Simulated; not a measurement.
# H8Li2B2, a composed functional: a self-consistent calculation at fixed positions

Program: an electronic-structure code (development build), plane waves with its own PAW datasets. The cell is disordered. It was generated, and needn't be a real material.

## Input

Lengths are in Å, energies in eV and positions fractional. Keys for the starting density, mixing and convergence are left out.

```yaml
crystal:
  lattice:
    - [4.758014, 0.244778, 0.0233]
    - [0.292503, 5.130061, -0.812218]
    - [-0.901006, -1.099356, 4.202336]
  atoms:
    - { symbol: H, position: [0.593079, 0.284887, 0.740748] }
    - { symbol: H, position: [0.409338, 0.839015, 0.576469] }
    - { symbol: Li, position: [0.690112, 0.178206, 0.214945] }
    - { symbol: Li, position: [0.110761, 0.217947, 0.832944] }
    - { symbol: B, position: [0.292591, 0.494627, 0.534956] }
    - { symbol: B, position: [0.952411, 0.737179, 0.305638] }
    - { symbol: H, position: [0.45796, 0.570124, 0.005678] }
    - { symbol: H, position: [0.882415, 0.863675, 0.805988] }
    - { symbol: H, position: [0.068864, 0.663396, 0.900738] }
    - { symbol: H, position: [0.560063, 0.816558, 0.297635] }
    - { symbol: H, position: [0.826341, 0.577927, 0.623491] }
    - { symbol: H, position: [0.406308, 0.068125, 0.473697] }
kpoints:
  mp_grid: { grid: [4, 4, 5], shift: [0.0, 0.0, 0.5] }
magnetization:
  spin_polarized: false
scf:
  occupations: { method: fermi_dirac, width: 0.0255 }
  lower_state_search: "off"
hamiltonian:
  pseudopotentials: { kind: paw }
  xc:
    exchange: { pbe: { weight: 1.0, kappa: 1.277, mu: 0.1986 } }
    correlation: { pbe: { weight: 1.0, beta: 0.047 } }
basis:
  ecutwfc: 420
```

## Result

- Free energy: -838.6022 eV per cell, -69.8835 eV per atom (its zero depends on the PAW datasets)
- Energy extrapolated to zero smearing: -838.6000 eV per cell
- Valence electrons: 20
- k-points at the start of the run: 42
- Spin: not polarised

Electrons near each atom are the smooth valence density's integral over a sphere (radii in Å: H 0.66, Li 1.40, B 1.15). The spheres may overlap, only waves up to 11 Å⁻¹ are summed, and the values aren't ionic charges.

| Atom | Electrons |
|---|---|
| H 1 | 0.53 |
| H 2 | 0.53 |
| Li 3 | 2.55 |
| Li 4 | 2.55 |
| B 5 | 2.17 |
| B 6 | 2.14 |
| H 7 | 0.50 |
| H 8 | 0.55 |
| H 9 | 0.53 |
| H 10 | 0.55 |
| H 11 | 0.52 |
| H 12 | 0.54 |

Long-wave Fourier components of the smooth valence density, as its integral over the cell times exp(-iG·r), in electrons:

| h k l | d, Å | Re | Im |
|---|---|---|---|
| 0 1 0 | 4.758 | -0.87 | 0.14 |
| 1 0 0 | 4.656 | 0.47 | -0.12 |
| 0 0 1 | 3.989 | -1.55 | 0.37 |
| 0 1 -1 | 3.902 | -0.82 | -0.23 |
| 1 1 0 | 3.367 | -0.42 | 2.66 |
| 1 0 -1 | 3.350 | -1.15 | -0.57 |
| 1 1 -1 | 3.337 | -0.92 | 0.22 |
| 1 -1 0 | 3.290 | -0.24 | 0.45 |
| 1 0 1 | 2.785 | 3.85 | 2.20 |
| 1 -1 1 | 2.734 | 0.51 | 3.19 |
| 0 1 1 | 2.596 | 0.91 | -2.01 |
| 0 2 -1 | 2.525 | -0.73 | -1.39 |
| 0 2 0 | 2.379 | -2.80 | -1.89 |
| 1 -1 -1 | 2.379 | 1.12 | -1.77 |

This state isn't known to be the ground state.
